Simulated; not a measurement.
# ZnBa2H, B3LYP: a self-consistent calculation at fixed positions

Program: an electronic-structure code (development build), plane waves with its own PAW datasets. The cell is a known structure type with other elements put in, then strained and with its atoms displaced. It was generated, and needn't be a real material.

## Input

Lengths are in Å, energies in eV and positions fractional. Keys for the starting density, mixing and convergence are left out.

```yaml
crystal:
  lattice:
    - [4.163131, -0.038774, -0.016955]
    - [-2.115145, 3.548861, 0.005281]
    - [-0.006383, -2.359243, 6.950213]
  atoms:
    - { symbol: Zn, position: [0.51833, 0.006698, 0.498983] }
    - { symbol: Ba, position: [0.248559, 0.497538, 0.730004] }
    - { symbol: Ba, position: [0.759085, 0.516024, 0.281253] }
    - { symbol: H, position: [0.00513, 8.3e-05, 0.997882] }
kpoints:
  mp_grid: { grid: [3, 3, 2], shift: [0, 0, 0] }
magnetization:
  spin_polarized: false
scf:
  occupations: { method: methfessel_paxton, width: 0.2014 }
hamiltonian:
  pseudopotentials: { kind: paw }
  xc: b3lyp
basis:
  ecutwfc: 420
```

## Result

The hybrid ran on the mesh above. Its free energy and density were then corrected to a 5×5×3 mesh, by adding the change that a BLYP run showed between the two meshes.

- Free energy: -15271.7205 eV per cell, -3817.9301 eV per atom (its zero depends on the PAW datasets)
- Valence electrons: 33
- k-points at the start of the run: 10
- Spin: not polarised

Electrons near each atom are the smooth valence density's integral over a sphere (radii in Å: Zn 1.40, Ba 1.40, H 0.66). The spheres may overlap, only waves up to 11 Å⁻¹ are summed, and the values aren't ionic charges.

| Atom | Electrons |
|---|---|
| Zn 1 | 11.59 |
| Ba 2 | 7.48 |
| Ba 3 | 7.50 |
| H 4 | 0.61 |

Long-wave Fourier components of the smooth valence density, as its integral over the cell times exp(-iG·r), in electrons:

| h k l | d, Å | Re | Im |
|---|---|---|---|
| 0 0 1 | 6.948 | -12.8 | 0.03 |
| 1 -1 0 | 3.566 | -8.04 | 0.67 |
| 1 0 0 | 3.501 | -7.89 | 1.03 |
| 0 1 -1 | 3.481 | -7.33 | 0.44 |
| 0 0 2 | 3.474 | 1.83 | 0.73 |
| 1 -1 1 | 3.409 | 1.57 | -0.49 |
| 1 0 -1 | 3.374 | 1.62 | -1.22 |
| 0 1 0 | 3.341 | 1.71 | -0.04 |
| 1 -1 -1 | 2.979 | 15.8 | -0.36 |
| 1 0 1 | 2.926 | 15.5 | -1.31 |
| 0 1 -2 | 2.925 | 15.5 | -0.31 |
| 1 -1 2 | 2.723 | -5.68 | 0.40 |
| 1 0 -2 | 2.716 | -5.65 | 1.02 |
| 0 1 1 | 2.691 | -6.10 | 0.22 |

This state isn't known to be the ground state.
